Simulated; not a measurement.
# C6N2Br2, PBE: a self-consistent calculation at fixed positions

Program: an electronic-structure code (development build), plane waves with its own PAW datasets. The cell is strained, with displaced atoms. It was generated, and needn't be a real material.

## Input

Lengths are in Å, energies in eV and positions fractional. Keys for the starting density, mixing and convergence are left out.

```yaml
crystal:
  lattice:
    - [5.317777, -0.067948, 0.082033]
    - [-0.08233, 6.238359, 0.045614]
    - [-0.547624, 0.053874, 6.251195]
  atoms:
    - { symbol: C, position: [0.034168, 0.248318, 0.741785] }
    - { symbol: C, position: [0.962644, 0.754199, 0.25831] }
    - { symbol: C, position: [0.888429, 0.246017, 0.882344] }
    - { symbol: C, position: [0.109421, 0.74622, 0.120152] }
    - { symbol: C, position: [0.715569, 0.254321, 0.040048] }
    - { symbol: C, position: [0.279962, 0.754204, 0.959507] }
    - { symbol: "N", position: [0.578193, 0.248897, 0.17593] }
    - { symbol: "N", position: [0.413884, 0.749853, 0.828429] }
    - { symbol: Br, position: [0.247007, 0.255836, 0.524986] }
    - { symbol: Br, position: [0.751634, 0.748468, 0.471376] }
kpoints:
  mp_grid: { grid: [4, 3, 3], shift: [0.5, 0.0, 0.5] }
magnetization:
  spin_polarized: false
scf:
  occupations: { method: fermi_dirac }
  lower_state_search: "off"
hamiltonian:
  pseudopotentials: { kind: paw }
  xc: pbe
basis:
  ecutwfc: 420
```

## Result

- Free energy: -7832.1223 eV per cell, -783.2122 eV per atom (its zero depends on the PAW datasets)
- Energy extrapolated to zero smearing: -7832.1223 eV per cell
- Valence electrons: 48
- k-points at the start of the run: 18
- Spin: not polarised

Electrons near each atom are the smooth valence density's integral over a sphere (radii in Å: C 1.06, N 1.02, Br 1.40). The spheres may overlap, only waves up to 11 Å⁻¹ are summed, and the values aren't ionic charges.

| Atom | Electrons |
|---|---|
| C 1 | 4.36 |
| C 2 | 4.41 |
| C 3 | 4.66 |
| C 4 | 4.67 |
| C 5 | 4.94 |
| C 6 | 5.07 |
| N 7 | 5.24 |
| N 8 | 5.33 |
| Br 9 | 6.17 |
| Br 10 | 6.21 |

Long-wave Fourier components of the smooth valence density, as the integral over the cell of the density times exp(-iG·r), in electrons:

| h k l | d, Å | Re | Im |
|---|---|---|---|
| 0 0 1 | 6.258 | 4.56 | -0.21 |
| 0 1 0 | 6.236 | -0.10 | 0.02 |
| 1 0 0 | 5.303 | 2.67 | -0.12 |
| 0 1 1 | 4.452 | 3.07 | 0.13 |
| 0 1 -1 | 4.384 | -2.61 | 0.04 |
| 1 0 -1 | 4.197 | -6.55 | -0.20 |
| 1 -1 0 | 4.090 | -3.56 | -0.06 |
| 1 1 0 | 3.992 | 3.75 | 0.23 |
| 1 0 1 | 3.910 | 3.50 | 0.01 |
| 1 -1 -1 | 3.531 | -1.98 | 0.02 |
| 1 1 -1 | 3.435 | 1.84 | -0.41 |
| 1 -1 1 | 3.326 | -28.4 | -0.40 |
| 1 1 1 | 3.300 | 28.2 | 0.20 |
| 0 0 2 | 3.129 | 1.20 | 0.26 |

This state isn't known to be the ground state.
